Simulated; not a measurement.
# Ni6Pb2B4, a composed functional: a self-consistent calculation at fixed positions

Program: an electronic-structure code (development build), plane waves with its own PAW datasets. The cell is a known structure type with other elements put in, at an estimated volume. It was generated, and needn't be a real material.

## Input

Lengths are in Å, energies in eV and positions fractional. Keys for the starting density, mixing and convergence are left out.

```yaml
crystal:
  lattice:
    - [0.0, 3.112553, 0.0]
    - [5.117509, -1.556277, 0.0]
    - [1.747414, 0.0, -8.909957]
  atoms:
    - { symbol: Ni, position: [0.21879, 0.43758, 0.74873] }
    - { symbol: Ni, position: [0.78121, 0.56242, 0.25127] }
    - { symbol: Ni, position: [0.4968, 0.9936, 0.71032] }
    - { symbol: Ni, position: [0.5032, 0.0064, 0.28968] }
    - { symbol: Ni, position: [0.63894, 0.27788, 0.99695] }
    - { symbol: Ni, position: [0.36106, 0.72212, 0.00305] }
    - { symbol: Pb, position: [0.13845, 0.2769, 0.47466] }
    - { symbol: Pb, position: [0.86155, 0.7231, 0.52534] }
    - { symbol: B, position: [0.155, 0.31, 0.1849] }
    - { symbol: B, position: [0.845, 0.69, 0.8151] }
    - { symbol: B, position: [0.0145, 0.029, 0.8881] }
    - { symbol: B, position: [0.9855, 0.971, 0.1119] }
kpoints:
  mp_grid: { grid: [6, 4, 2], shift: [0.5, 0.5, 0.5] }
magnetization:
  spin_polarized: false
scf:
  occupations: { method: fermi_dirac }
  lower_state_search: "off"
hamiltonian:
  pseudopotentials: { kind: paw }
  xc: { exchange: rpw86, correlation: lda }
basis:
  ecutwfc: 420
```

## Result

- Free energy: -60203.8792 eV per cell, -5016.9899 eV per atom (its zero depends on the PAW datasets)
- Energy extrapolated to zero smearing: -60203.7802 eV per cell
- Valence electrons: 148
- k-points at the start of the run: 24
- Spin: not polarised

Electrons near each atom are the smooth valence density's integral over a sphere (radii in Å: Ni 1.38, Pb 1.40, B 1.15). The spheres may overlap, only waves up to 11 Å⁻¹ are summed, and the values aren't ionic charges.

| Atom | Electrons |
|---|---|
| Ni 1 | 17.79 |
| Ni 2 | 17.79 |
| Ni 3 | 17.75 |
| Ni 4 | 17.75 |
| Ni 5 | 17.66 |
| Ni 6 | 17.66 |
| Pb 7 | 12.41 |
| Pb 8 | 12.41 |
| B 9 | 2.81 |
| B 10 | 2.81 |
| B 11 | 2.83 |
| B 12 | 2.83 |

Long-wave Fourier components of the smooth valence density, as its integral over the cell times exp(-iG·r), in electrons:

| h k l | d, Å | Re | Im |
|---|---|---|---|
| 0 0 1 | 8.910 | 6.90 | 0.00 |
| 0 1 0 | 5.022 | -4.11 | 0.00 |
| 0 1 1 | 4.787 | -2.00 | 0.00 |
| 0 0 2 | 4.455 | -10.5 | 0.00 |
| 0 1 -1 | 4.054 | -12.3 | 0.00 |
| 0 1 2 | 3.705 | 0.13 | 0.00 |
| 0 1 -2 | 3.054 | -9.47 | 0.00 |
| 1 0 0 | 2.973 | -25.6 | 0.00 |
| 1 -1 0 | 2.973 | -25.6 | 0.00 |
| 0 0 3 | 2.970 | 29.0 | 0.00 |
| 1 -1 -1 | 2.870 | 5.64 | 0.00 |
| 1 0 1 | 2.870 | 5.64 | 0.00 |
| 0 1 3 | 2.804 | 1.58 | 0.00 |
| 1 0 -1 | 2.773 | -39.3 | 0.00 |

This state isn't known to be the ground state.
